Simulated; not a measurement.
# Bi4O2, PBE: a self-consistent calculation at fixed positions

Program: an electronic-structure code (development build), plane waves with its own PAW datasets. The cell is a known structure type with other elements put in, then strained and with its atoms displaced. It was generated, and needn't be a real material.

## Input

Lengths are in Å, energies in eV and positions fractional. Keys for the starting density, mixing and convergence are left out.

```yaml
crystal:
  lattice:
    - [1.757558, 3.035654, -0.007384]
    - [-1.759814, 3.036957, 0.012202]
    - [-0.069509, -2.014224, 12.593556]
  atoms:
    - { symbol: Bi, position: [0.211581, 0.305337, 0.87489] }
    - { symbol: Bi, position: [0.717456, 0.677554, 0.100955] }
    - { symbol: Bi, position: [0.148586, 0.139289, 0.377511] }
    - { symbol: Bi, position: [0.824894, 0.004943, 0.647939] }
    - { symbol: O, position: [0.505481, 0.370141, 0.24171] }
    - { symbol: O, position: [0.600952, 0.5369, 0.756156] }
kpoints:
  mp_grid: { grid: [6, 6, 2], shift: [0.0, 0.5, 0.5] }
magnetization:
  spin_polarized: false
scf:
  occupations: { method: fermi_dirac }
  lower_state_search: "off"
hamiltonian:
  pseudopotentials: { kind: paw }
  xc: pbe
basis:
  ecutwfc: 420
```

## Result

- Free energy: -50716.7931 eV per cell, -8452.7988 eV per atom (its zero depends on the PAW datasets)
- Energy extrapolated to zero smearing: -50716.7461 eV per cell
- Valence electrons: 72
- k-points at the start of the run: 36
- Spin: not polarised

Electrons near each atom are the smooth valence density's integral over a sphere (radii in Å: Bi 1.40, O 0.95). The spheres may overlap, only waves up to 11 Å⁻¹ are summed, and the values aren't ionic charges.

| Atom | Electrons |
|---|---|
| Bi 1 | 12.77 |
| Bi 2 | 12.66 |
| Bi 3 | 12.62 |
| Bi 4 | 12.86 |
| O 5 | 5.46 |
| O 6 | 5.67 |

Long-wave Fourier components of the smooth valence density, as its integral over the cell times exp(-iG·r), in electrons:

| h k l | d, Å | Re | Im |
|---|---|---|---|
| 0 0 1 | 12.595 | 3.34 | 3.14 |
| 0 0 2 | 6.297 | -10.6 | 0.93 |
| 0 0 3 | 4.198 | 4.60 | -6.52 |
| 0 0 4 | 3.149 | -21.2 | 0.57 |
| 0 1 0 | 3.037 | -0.57 | -8.83 |
| 1 0 0 | 3.031 | 0.53 | 3.49 |
| 1 1 -1 | 3.026 | -3.44 | -4.08 |
| 1 0 -1 | 3.008 | -3.32 | -1.52 |
| 0 1 -1 | 3.001 | -14.4 | 3.07 |
| 1 1 0 | 2.999 | -6.05 | -4.92 |
| 0 1 1 | 2.907 | -11.8 | 6.23 |
| 1 1 -2 | 2.889 | -17.7 | 3.87 |
| 1 0 1 | 2.889 | -8.00 | 3.84 |
| 1 0 -2 | 2.831 | -19.5 | -7.05 |

This state isn't known to be the ground state.
